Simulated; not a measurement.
# Mn2Ga2Sr2, a composed functional: a self-consistent calculation at fixed positions

Program: an electronic-structure code (development build), plane waves with its own PAW datasets. The cell is a known structure type with other elements put in, then strained and with its atoms displaced. It was generated, and needn't be a real material.

## Input

Lengths are in Å, energies in eV and positions fractional. Keys for the starting density, mixing and convergence are left out.

```yaml
crystal:
  lattice:
    - [4.526778, -0.010606, -0.016304]
    - [-0.010606, 4.580105, 0.015714]
    - [-0.027097, 0.026116, 7.673259]
  atoms:
    - { symbol: Mn, position: [0.014756, 0.009624, 0.003753] }
    - { symbol: Mn, position: [0.483806, 0.505668, 0.980905] }
    - { symbol: Ga, position: [0.932666, 0.516529, 0.679232] }
    - { symbol: Ga, position: [0.488448, 0.968224, 0.312628] }
    - { symbol: Sr, position: [0.949267, 0.533574, 0.194858] }
    - { symbol: Sr, position: [0.497823, 0.014913, 0.818501] }
kpoints:
  mp_grid: { grid: [4, 4, 3], shift: [0.5, 0.5, 0.5] }
magnetization:
  spin_polarized: false
scf:
  occupations: { method: gaussian, width: 0.0249 }
  lower_state_search: "off"
hamiltonian:
  pseudopotentials: { kind: paw }
  xc: { exchange: r2scan, correlation: pbe }
basis:
  ecutwfc: 500
```

## Result

- Free energy: -22485.5203 eV per cell, -3747.5867 eV per atom (its zero depends on the PAW datasets)
- Energy extrapolated to zero smearing: -22485.5188 eV per cell
- Valence electrons: 76
- k-points at the start of the run: 24
- Spin: not polarised

Electrons near each atom are the smooth valence density's integral over a sphere (radii in Å: Mn 1.40, Ga 1.40, Sr 1.40). The spheres may overlap, only waves up to 11 Å⁻¹ are summed, and the values aren't ionic charges.

| Atom | Electrons |
|---|---|
| Mn 1 | 14.29 |
| Mn 2 | 14.30 |
| Ga 3 | 11.64 |
| Ga 4 | 11.65 |
| Sr 5 | 8.25 |
| Sr 6 | 8.35 |

Long-wave Fourier components of the smooth valence density, as its integral over the cell times exp(-iG·r), in electrons:

| h k l | d, Å | Re | Im |
|---|---|---|---|
| 0 0 1 | 7.673 | 24.8 | 0.84 |
| 0 1 0 | 4.580 | -0.05 | 3.77 |
| 1 0 0 | 4.527 | -1.27 | 3.26 |
| 0 1 1 | 3.945 | 3.70 | -10.6 |
| 0 1 -1 | 3.921 | -1.44 | 7.93 |
| 1 0 -1 | 3.911 | 1.93 | -8.65 |
| 1 0 1 | 3.887 | -3.14 | 2.26 |
| 0 0 2 | 3.837 | 1.44 | 2.28 |
| 1 -1 0 | 3.227 | -5.07 | -5.42 |
| 1 1 0 | 3.212 | -6.26 | -6.56 |
| 1 -1 -1 | 2.985 | 20.8 | -0.25 |
| 1 -1 1 | 2.964 | 27.2 | 3.35 |
| 1 1 -1 | 2.963 | 24.5 | -0.23 |
| 1 1 1 | 2.963 | 23.4 | 2.63 |

This state isn't known to be the ground state.
